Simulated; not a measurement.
# RhO3La, PBE: a self-consistent calculation at fixed positions

Program: an electronic-structure code (development build), plane waves with its own PAW datasets. The cell is a known structure type with other elements put in, at an estimated volume. It was generated, and needn't be a real material.

## Input

Lengths are in Å, energies in eV and positions fractional. Keys for the starting density, mixing and convergence are left out.

```yaml
crystal:
  lattice:
    - [4.05047555, 0.0, 0.0]
    - [0.0, 4.05047555, 0.0]
    - [0.0, 0.0, 4.05047555]
  atoms:
    - { symbol: Rh, position: [0.0, 0.0, 0.0], spin: 4.0 }
    - { symbol: O, position: [0.5, 0.0, 0.0] }
    - { symbol: O, position: [0.0, 0.5, 0.0] }
    - { symbol: O, position: [0.0, 0.0, 0.5] }
    - { symbol: La, position: [0.5, 0.5, 0.5] }
kpoints:
  mp_grid: { grid: [5, 5, 5], shift: [0.5, 0.5, 0.5] }
magnetization:
  spin_polarized: true
scf:
  occupations: { method: fermi_dirac, width: 0.0826 }
hamiltonian:
  pseudopotentials: { kind: paw }
  xc: pbe
basis:
  ecutwfc: 420
```

## Result

- Free energy: -14357.1281 eV per cell, -2871.4256 eV per atom (its zero depends on the PAW datasets)
- Energy extrapolated to zero smearing: -14357.0929 eV per cell
- Valence electrons: 46
- k-points at the start of the run: 10
- Spin: collinear, with every site's spin moment under 0.01 μB

Electrons near each atom are the smooth valence density's integral over a sphere (radii in Å: Rh 1.40, O 0.95, La 1.40). The spheres may overlap, only waves up to 11 Å⁻¹ are summed, and the values aren't ionic charges.

| Atom | Electrons |
|---|---|
| Rh 1 | 16.73 |
| O 2 | 5.65 |
| O 3 | 5.65 |
| O 4 | 5.65 |
| La 5 | 8.02 |

Long-wave Fourier components of the smooth valence density, as the integral over the cell of the density times exp(-iG·r), in electrons:

| h k l | d, Å | Re | Im |
|---|---|---|---|
| 0 0 1 | 4.051 | 12.1 | 0.00 |
| 0 1 0 | 4.051 | 12.1 | 0.00 |
| 1 0 0 | 4.051 | 12.1 | 0.00 |
| 0 1 1 | 2.864 | 9.47 | 0.00 |
| 0 1 -1 | 2.864 | 9.47 | 0.00 |
| 1 0 1 | 2.864 | 9.47 | 0.00 |
| 1 0 -1 | 2.864 | 9.47 | 0.00 |
| 1 1 0 | 2.864 | 9.47 | 0.00 |
| 1 -1 0 | 2.864 | 9.47 | 0.00 |
| 1 1 1 | 2.338 | -4.99 | 0.00 |
| 1 1 -1 | 2.338 | -4.99 | 0.00 |
| 1 -1 1 | 2.338 | -4.99 | 0.00 |
| 1 -1 -1 | 2.338 | -4.99 | 0.00 |
| 0 0 2 | 2.025 | 17.4 | 0.00 |

This state isn't known to be the ground state.
